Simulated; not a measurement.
# ORhCa2, a composed functional: a self-consistent calculation at fixed positions

Program: an electronic-structure code (development build), plane waves with its own PAW datasets. The system is an isolated atom, molecule or cluster in a periodic box.

## Input

Lengths are in Å, energies in eV and positions fractional. Keys for the starting density, mixing and convergence are left out.

```yaml
crystal:
  lattice:
    - [11.544097, 0.0, 0.0]
    - [0.0, 9.320903, 0.0]
    - [0.0, 0.0, 10.881258]
  atoms:
    - { symbol: O, position: [0.512087634, 0.574743595, 0.532770651] }
    - { symbol: Rh, position: [0.487567417, 0.547216009, 0.364275339] }
    - { symbol: Ca, position: [0.343359374, 0.52491881, 0.635724661] }
    - { symbol: Ca, position: [0.656640626, 0.425256405, 0.596093246] }
kpoints:
  mp_grid: { grid: [1, 1, 1], shift: [0.0, 0.0, 0.0] }
magnetization:
  spin_polarized: false
scf:
  occupations: { method: fermi_dirac, width: 0.0482 }
  lower_state_search: "off"
hamiltonian:
  pseudopotentials: { kind: paw }
  xc: { exchange: rpw86, correlation: none }
basis:
  ecutwfc: 420
```

## Result

- Free energy: -10572.8519 eV per cell, -2643.2130 eV per atom (its zero depends on the PAW datasets)
- Energy extrapolated to zero smearing: -10572.8003 eV per cell
- Valence electrons: 43
- k-points at the start of the run: 1
- Spin: not polarised

Electrons near each atom are the smooth valence density's integral over a sphere (radii in Å: O 0.95, Rh 1.40, Ca 1.40). The spheres may overlap, only waves up to 11 Å⁻¹ are summed, and the values aren't ionic charges.

| Atom | Electrons |
|---|---|
| O 1 | 5.61 |
| Rh 2 | 16.04 |
| Ca 3 | 8.32 |
| Ca 4 | 8.32 |

Long-wave Fourier components of the smooth valence density, as its integral over the cell times exp(-iG·r), in electrons:

| h k l | d, Å | Re | Im |
|---|---|---|---|
| 1 0 0 | 11.544 | -32.8 | -0.83 |
| 0 0 1 | 10.881 | -30.3 | 0.86 |
| 0 1 0 | 9.321 | -37.6 | 4.76 |
| 1 0 1 | 7.918 | 23.7 | 3.55 |
| 1 0 -1 | 7.918 | 23.1 | -5.09 |
| 1 1 0 | 7.252 | 33.3 | -4.34 |
| 1 -1 0 | 7.252 | 24.6 | 7.22 |
| 0 1 1 | 7.079 | 30.7 | -3.77 |
| 0 1 -1 | 7.079 | 22.5 | -2.91 |
| 1 1 1 | 6.035 | -27.9 | 2.51 |
| 1 1 -1 | 6.035 | -19.8 | 6.29 |
| 1 -1 1 | 6.035 | -14.8 | -10.3 |
| 1 -1 -1 | 6.035 | -20.2 | 2.18 |
| 2 0 0 | 5.772 | 14.4 | 1.38 |

This state isn't known to be the ground state.
